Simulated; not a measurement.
# CGeAs3, HSE06: a self-consistent calculation at fixed positions

Program: an electronic-structure code (development build), plane waves with its own PAW datasets. The cell is a known structure type with other elements put in, at an estimated volume. It was generated, and needn't be a real material.

## Input

Lengths are in Å, energies in eV and positions fractional. Keys for the starting density, mixing and convergence are left out.

```yaml
crystal:
  lattice:
    - [4.224808, 0.0, 0.0]
    - [0.0, 4.224808, 0.0]
    - [0.0, 0.0, 4.224808]
  atoms:
    - { symbol: C, position: [0.0, 0.0, 0.0] }
    - { symbol: Ge, position: [0.5, 0.5, 0.5] }
    - { symbol: As, position: [0.0, 0.5, 0.5] }
    - { symbol: As, position: [0.5, 0.0, 0.5] }
    - { symbol: As, position: [0.5, 0.5, 0.0] }
kpoints:
  mp_grid: { grid: [3, 3, 3], shift: [0, 0, 0] }
magnetization:
  spin_polarized: false
scf:
  occupations: { method: fermi_dirac }
hamiltonian:
  pseudopotentials: { kind: paw }
  xc: hse06
basis:
  ecutwfc: 420
```

## Result

The hybrid ran on the mesh above. Its free energy and density were then corrected to a 4×4×4 mesh, by adding the change that a PBE run showed between the two meshes.

- Free energy: -19102.7872 eV per cell, -3820.5574 eV per atom (its zero depends on the PAW datasets)
- Valence electrons: 63
- k-points at the start of the run: 4
- Spin: not polarised

Electrons near each atom are the smooth valence density's integral over a sphere (radii in Å: C 1.06, Ge 1.40, As 1.40). The spheres may overlap, only waves up to 11 Å⁻¹ are summed, and the values aren't ionic charges.

| Atom | Electrons |
|---|---|
| C 1 | 2.99 |
| Ge 2 | 15.21 |
| As 3 | 14.49 |
| As 4 | 14.49 |
| As 5 | 14.49 |

Long-wave Fourier components of the smooth valence density, as its integral over the cell times exp(-iG·r), in electrons:

| h k l | d, Å | Re | Im |
|---|---|---|---|
| 0 0 1 | 4.225 | -20.3 | 0.00 |
| 0 1 0 | 4.225 | -20.3 | 0.00 |
| 1 0 0 | 4.225 | -20.3 | 0.00 |
| 0 1 1 | 2.987 | 1.85 | 0.00 |
| 0 1 -1 | 2.987 | 1.85 | 0.00 |
| 1 0 1 | 2.987 | 1.85 | 0.00 |
| 1 0 -1 | 2.987 | 1.85 | 0.00 |
| 1 1 0 | 2.987 | 1.85 | 0.00 |
| 1 -1 0 | 2.987 | 1.85 | 0.00 |
| 1 1 1 | 2.439 | 18.8 | 0.00 |
| 1 1 -1 | 2.439 | 18.8 | 0.00 |
| 1 -1 1 | 2.439 | 18.8 | 0.00 |
| 1 -1 -1 | 2.439 | 18.8 | 0.00 |
| 0 0 2 | 2.112 | 31.4 | 0.00 |

This state isn't known to be the ground state.
